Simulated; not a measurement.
# Pb4Te2O10, BLYP: a self-consistent calculation at fixed positions

Program: an electronic-structure code (development build), plane waves with its own PAW datasets. The cell is strained, with displaced atoms. It was generated, and needn't be a real material.

## Input

Lengths are in Å, energies in eV and positions fractional. Keys for the starting density, mixing and convergence are left out.

```yaml
crystal:
  lattice:
    - [-0.058271, 5.648417, -0.081896]
    - [6.438815, -2.891, 0.1972]
    - [-2.493865, 2.937902, -6.218646]
  atoms:
    - { symbol: Pb, position: [0.310792, 0.421375, 0.810686] }
    - { symbol: Pb, position: [0.276296, 0.925982, 0.341652] }
    - { symbol: Pb, position: [0.622451, 0.032186, 0.825855] }
    - { symbol: Pb, position: [0.61567, 0.525663, 0.322818] }
    - { symbol: Te, position: [0.9524, 0.717051, 0.795388] }
    - { symbol: Te, position: [0.954946, 0.221733, 0.30839] }
    - { symbol: O, position: [0.655045, 0.501012, 0.97552] }
    - { symbol: O, position: [0.879547, 0.000672, 0.416991] }
    - { symbol: O, position: [0.241922, 0.896876, 0.67207] }
    - { symbol: O, position: [0.946913, 0.383841, 0.173971] }
    - { symbol: O, position: [0.057271, 0.467974, 0.577967] }
    - { symbol: O, position: [0.844356, 0.963792, 0.056166] }
    - { symbol: O, position: [0.607269, 0.259136, 0.439691] }
    - { symbol: O, position: [0.172662, 0.727731, 0.921103] }
    - { symbol: O, position: [0.294275, 0.193483, 0.154574] }
    - { symbol: O, position: [0.742567, 0.705021, 0.678669] }
kpoints:
  mp_grid: { grid: [4, 3, 3], shift: [0.0, 0.5, 0.0] }
magnetization:
  spin_polarized: false
scf:
  occupations: { method: fermi_dirac }
  lower_state_search: "off"
hamiltonian:
  pseudopotentials: { kind: paw }
  xc: blyp
basis:
  ecutwfc: 420
```

## Result

- Free energy: -67412.9602 eV per cell, -4213.3100 eV per atom (its zero depends on the PAW datasets)
- Energy extrapolated to zero smearing: -67412.9602 eV per cell
- Valence electrons: 148
- k-points at the start of the run: 19
- Spin: not polarised

Electrons near each atom are the smooth valence density's integral over a sphere (radii in Å: Pb 1.40, Te 1.40, O 0.95). The spheres may overlap, only waves up to 11 Å⁻¹ are summed, and the values aren't ionic charges.

| Atom | Electrons |
|---|---|
| Pb 1 | 11.92 |
| Pb 2 | 11.92 |
| Pb 3 | 11.89 |
| Pb 4 | 12.07 |
| Te 5 | 16.46 |
| Te 6 | 15.68 |
| O 7 | 5.59 |
| O 8 | 5.73 |
| O 9 | 5.83 |
| O 10 | 5.83 |
| O 11 | 5.93 |
| O 12 | 5.89 |
| O 13 | 5.84 |
| O 14 | 5.87 |
| O 15 | 5.83 |
| O 16 | 6.00 |

Long-wave Fourier components of the smooth valence density, as the integral over the cell of the density times exp(-iG·r), in electrons:

| h k l | d, Å | Re | Im |
|---|---|---|---|
| 0 0 1 | 6.114 | -1.33 | 1.02 |
| 0 1 0 | 5.895 | -0.80 | -0.90 |
| 0 1 -1 | 5.445 | 26.5 | 11.5 |
| 1 -1 1 | 5.081 | 10.2 | -2.43 |
| 1 0 0 | 4.946 | 13.5 | 7.23 |
| 1 0 1 | 4.466 | 2.51 | -3.24 |
| 1 -1 0 | 4.416 | 1.42 | -8.83 |
| 0 1 1 | 3.596 | -29.6 | -0.76 |
| 1 -1 2 | 3.542 | -0.45 | -1.65 |
| 1 -2 1 | 3.432 | 0.30 | -0.69 |
| 1 0 -1 | 3.427 | -5.13 | 2.32 |
| 1 1 0 | 3.371 | 3.48 | 1.62 |
| 0 1 -2 | 3.293 | 1.87 | -4.87 |
| 0 2 -1 | 3.190 | -0.58 | -1.42 |

This state isn't known to be the ground state.
